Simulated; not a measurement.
# Ga2O6La2, PBE: a self-consistent calculation at fixed positions

Program: an electronic-structure code (development build), plane waves with its own PAW datasets. The cell is a slab in vacuum. It was generated, and needn't be a real material.

## Input

Lengths are in Å, energies in eV and positions fractional. Keys for the starting density, mixing and convergence are left out.

```yaml
crystal:
  lattice:
    - [5.454338, 0.0, 0.0]
    - [2.725569, -4.727434, 0.0]
    - [0.0, 0.0, 20.60758144]
  atoms:
    - { symbol: Ga, position: [0.333733, 0.282165, 0.58753044] }
    - { symbol: Ga, position: [0.646638, 0.628055, 0.47467591] }
    - { symbol: O, position: [0.522462, 0.883625, 0.53036417] }
    - { symbol: O, position: [0.734511, 0.898778, 0.41848095] }
    - { symbol: O, position: [0.950226, 0.442374, 0.52015272] }
    - { symbol: O, position: [0.774434, 0.367602, 0.41246956] }
    - { symbol: O, position: [0.529394, 0.387776, 0.53678041] }
    - { symbol: O, position: [0.269981, 0.813728, 0.4237609] }
    - { symbol: La, position: [0.271376, 0.336419, 0.41455191] }
    - { symbol: La, position: [0.934812, 0.970242, 0.51885566] }
kpoints:
  mp_grid: { grid: [4, 4, 1], shift: [0.0, 0.0, 0.0] }
magnetization:
  spin_polarized: false
scf:
  occupations: { method: fermi_dirac }
  lower_state_search: "off"
hamiltonian:
  pseudopotentials: { kind: paw }
  xc: pbe
efield:
  axis: 3
  dipole_correction: true
basis:
  ecutwfc: 420
```

## Result

- Free energy: -23472.8182 eV per cell, -2347.2818 eV per atom (its zero depends on the PAW datasets)
- Energy extrapolated to zero smearing: -23472.7207 eV per cell
- Valence electrons: 84
- k-points at the start of the run: 10
- Spin: not polarised

Electrons near each atom are the smooth valence density's integral over a sphere (radii in Å: Ga 1.40, O 0.95, La 1.40). The spheres may overlap, only waves up to 11 Å⁻¹ are summed, and the values aren't ionic charges.

| Atom | Electrons |
|---|---|
| Ga 1 | 12.27 |
| Ga 2 | 14.39 |
| O 3 | 5.75 |
| O 4 | 5.54 |
| O 5 | 5.72 |
| O 6 | 5.59 |
| O 7 | 5.74 |
| O 8 | 5.53 |
| La 9 | 8.06 |
| La 10 | 8.25 |

Long-wave Fourier components of the smooth valence density, as its integral over the cell times exp(-iG·r), in electrons:

| h k l | d, Å | Re | Im |
|---|---|---|---|
| 0 0 1 | 20.608 | -76.7 | -5.09 |
| 0 0 2 | 10.304 | 57.5 | 8.07 |
| 0 0 3 | 6.869 | -32.6 | -7.71 |
| 0 0 4 | 5.152 | 9.39 | 4.19 |
| 0 1 0 | 4.727 | -8.71 | -4.91 |
| 1 0 0 | 4.725 | -12.6 | 4.24 |
| 1 1 0 | 4.724 | -8.95 | -2.17 |
| 0 1 1 | 4.608 | 14.0 | 3.39 |
| 0 1 -1 | 4.608 | 2.08 | 2.52 |
| 1 0 1 | 4.606 | 16.4 | -7.58 |
| 1 0 -1 | 4.606 | 6.30 | -3.29 |
| 1 1 1 | 4.604 | 2.76 | 0.00 |
| 1 1 -1 | 4.604 | 12.4 | 6.61 |
| 0 1 2 | 4.297 | -16.9 | 1.27 |

This state isn't known to be the ground state.
